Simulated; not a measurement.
# O2K4Cr4Bi4, PBE +U: a self-consistent calculation at fixed positions

Program: an electronic-structure code (development build), plane waves with its own PAW datasets. The cell is a known structure type with other elements put in, at an estimated volume. It was generated, and needn't be a real material.

## Input

Lengths are in Å, energies in eV and positions fractional. Keys for the starting density, mixing and convergence are left out.

```yaml
crystal:
  lattice:
    - [2.42842779, 4.20615951, 0.0]
    - [-2.42842779, 4.20615951, 0.0]
    - [0.0, 0.0, 20.32234282]
  atoms:
    - { symbol: O, position: [0.3333, 0.3334, 0.75] }
    - { symbol: O, position: [0.6666, 0.6667, 0.25] }
    - { symbol: K, position: [0.0, 0.0, 0.0] }
    - { symbol: K, position: [0.0, 0.0, 0.5] }
    - { symbol: Cr, position: [0.3333, 0.3334, 0.6499] }
    - { symbol: Cr, position: [0.6666, 0.6667, 0.1499] }
    - { symbol: Cr, position: [0.3333, 0.3334, 0.8501] }
    - { symbol: Cr, position: [0.6667, 0.6667, 0.3501] }
    - { symbol: Bi, position: [0.3333, 0.3334, 0.3883] }
    - { symbol: Bi, position: [0.6666, 0.6667, 0.8883] }
    - { symbol: Bi, position: [0.3333, 0.3334, 0.1117] }
    - { symbol: Bi, position: [0.6667, 0.6667, 0.6117] }
    - { symbol: K, position: [0.0, 0.0, 0.25] }
    - { symbol: K, position: [0.0, 0.0, 0.75] }
kpoints:
  mp_grid: { grid: [4, 4, 1], shift: [0.0, 0.0, 0.0] }
magnetization:
  spin_polarized: true
scf:
  occupations: { method: fermi_dirac }
hamiltonian:
  pseudopotentials: { kind: paw }
  xc: pbe
  hubbard:
    projectors: all-electron-ortho-atomic
    sites: [{ species: Cr, l: d, u_eff: 3.51 }]
basis:
  ecutwfc: 420
```

## Result

- Free energy: -70376.1167 eV per cell, -5026.8655 eV per atom (its zero depends on the PAW datasets)
- Energy extrapolated to zero smearing: -70376.0185 eV per cell
- Valence electrons: 164
- k-points at the start of the run: 10
- Spin: collinear
- Total spin moment of the cell: about 12.2 μB

Electrons near each atom are the smooth valence density's integral over a sphere (radii in Å: O 0.95, K 1.40, Cr 1.40, Bi 1.40). The spheres may overlap, only waves up to 11 Å⁻¹ are summed, and the values aren't ionic charges. The spin moments are the program's own, from other spheres that don't overlap.

| Atom | Electrons | Spin moment, μB |
|---|---|---|
| O 1 | 5.56 | -0.34 |
| O 2 | 5.56 | -0.34 |
| K 3 | 7.84 | -0.06 |
| K 4 | 7.84 | -0.06 |
| Cr 5 | 13.02 | 3.20 |
| Cr 6 | 13.02 | 3.20 |
| Cr 7 | 13.02 | 3.20 |
| Cr 8 | 13.02 | 3.20 |
| Bi 9 | 12.90 | -0.43 |
| Bi 10 | 12.90 | -0.43 |
| Bi 11 | 12.90 | -0.43 |
| Bi 12 | 12.90 | -0.43 |
| K 13 | 7.86 | 0.01 |
| K 14 | 7.86 | 0.01 |

Long-wave Fourier components of the smooth valence density, as its integral over the cell times exp(-iG·r), in electrons:

| h k l | d, Å | Re | Im |
|---|---|---|---|
| 0 0 2 | 10.161 | -19.0 | 0.00 |
| 0 0 4 | 5.081 | -43.8 | 0.00 |
| 0 1 0 | 4.206 | -23.1 | 0.02 |
| 1 0 0 | 4.206 | -23.1 | -0.01 |
| 1 1 0 | 4.206 | -23.0 | 0.01 |
| 0 1 1 | 4.119 | 16.7 | -0.01 |
| 0 1 -1 | 4.119 | -16.7 | 0.01 |
| 1 0 1 | 4.119 | 16.7 | 0.00 |
| 1 0 -1 | 4.119 | -16.7 | -0.01 |
| 1 1 1 | 4.119 | -16.7 | 0.00 |
| 1 1 -1 | 4.119 | 16.7 | -0.01 |
| 0 1 2 | 3.886 | 8.37 | 0.00 |
| 0 1 -2 | 3.886 | 8.37 | 0.00 |
| 1 0 2 | 3.886 | 8.37 | 0.00 |

This state isn't known to be the ground state.
